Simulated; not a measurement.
# Ga2N2, PBE: a self-consistent calculation at fixed positions

Program: an electronic-structure code (development build), plane waves with its own PAW datasets. The cell matches entry 9011658 of the Crystallography Open Database, at 0.986 times its volume per atom.

## Input

Lengths are in Å, energies in eV and positions fractional. Keys for the starting density, mixing and convergence are left out.

```yaml
crystal:
  lattice:
    - [1.587678, 2.749938, 0.0]
    - [-1.587678, 2.749938, 0.0]
    - [0.0, 0.0, 5.165179]
  atoms:
    - { symbol: Ga, position: [0.66667, 0.66666, 0.0] }
    - { symbol: Ga, position: [0.33334, 0.33333, 0.5] }
    - { symbol: "N", position: [0.66667, 0.66666, 0.375] }
    - { symbol: "N", position: [0.33334, 0.33333, 0.875] }
kpoints:
  mp_grid: { grid: [7, 7, 4], shift: [0.0, 0.0, 0.0] }
magnetization:
  spin_polarized: false
scf:
  occupations: { method: gaussian, width: 0.0122 }
  lower_state_search: "off"
hamiltonian:
  pseudopotentials: { kind: paw }
  xc: pbe
basis:
  ecutwfc: 420
```

## Result

- Free energy: -8335.7887 eV per cell, -2083.9472 eV per atom (its zero depends on the PAW datasets)
- Energy extrapolated to zero smearing: -8335.7887 eV per cell
- Valence electrons: 36
- k-points at the start of the run: 24
- Spin: not polarised

Electrons near each atom are the smooth valence density's integral over a sphere (radii in Å: Ga 1.40, N 1.02). The spheres may overlap, only waves up to 11 Å⁻¹ are summed, and the values aren't ionic charges.

| Atom | Electrons |
|---|---|
| Ga 1 | 13.03 |
| Ga 2 | 13.03 |
| N 3 | 5.02 |
| N 4 | 5.02 |

Long-wave Fourier components of the smooth valence density, as its integral over the cell times exp(-iG·r), in electrons:

| h k l | d, Å | Re | Im |
|---|---|---|---|
| 1 1 0 | 2.750 | -11.9 | 0.00 |
| 0 1 0 | 2.750 | -11.9 | 0.00 |
| 1 0 0 | 2.750 | -11.9 | 0.00 |
| 0 0 2 | 2.583 | 16.6 | 6.14 |
| 1 1 1 | 2.427 | -3.47 | -10.4 |
| 1 1 -1 | 2.427 | 3.47 | -10.4 |
| 0 1 1 | 2.427 | 3.47 | 10.4 |
| 0 1 -1 | 2.427 | -3.47 | 10.4 |
| 1 0 1 | 2.427 | 3.47 | 10.4 |
| 1 0 -1 | 2.427 | -3.47 | 10.4 |
| 0 1 2 | 1.883 | -6.68 | -1.81 |
| 0 1 -2 | 1.883 | -6.68 | 1.81 |
| 1 0 2 | 1.883 | -6.68 | -1.81 |
| 1 0 -2 | 1.883 | -6.68 | 1.81 |

This state isn't known to be the ground state.
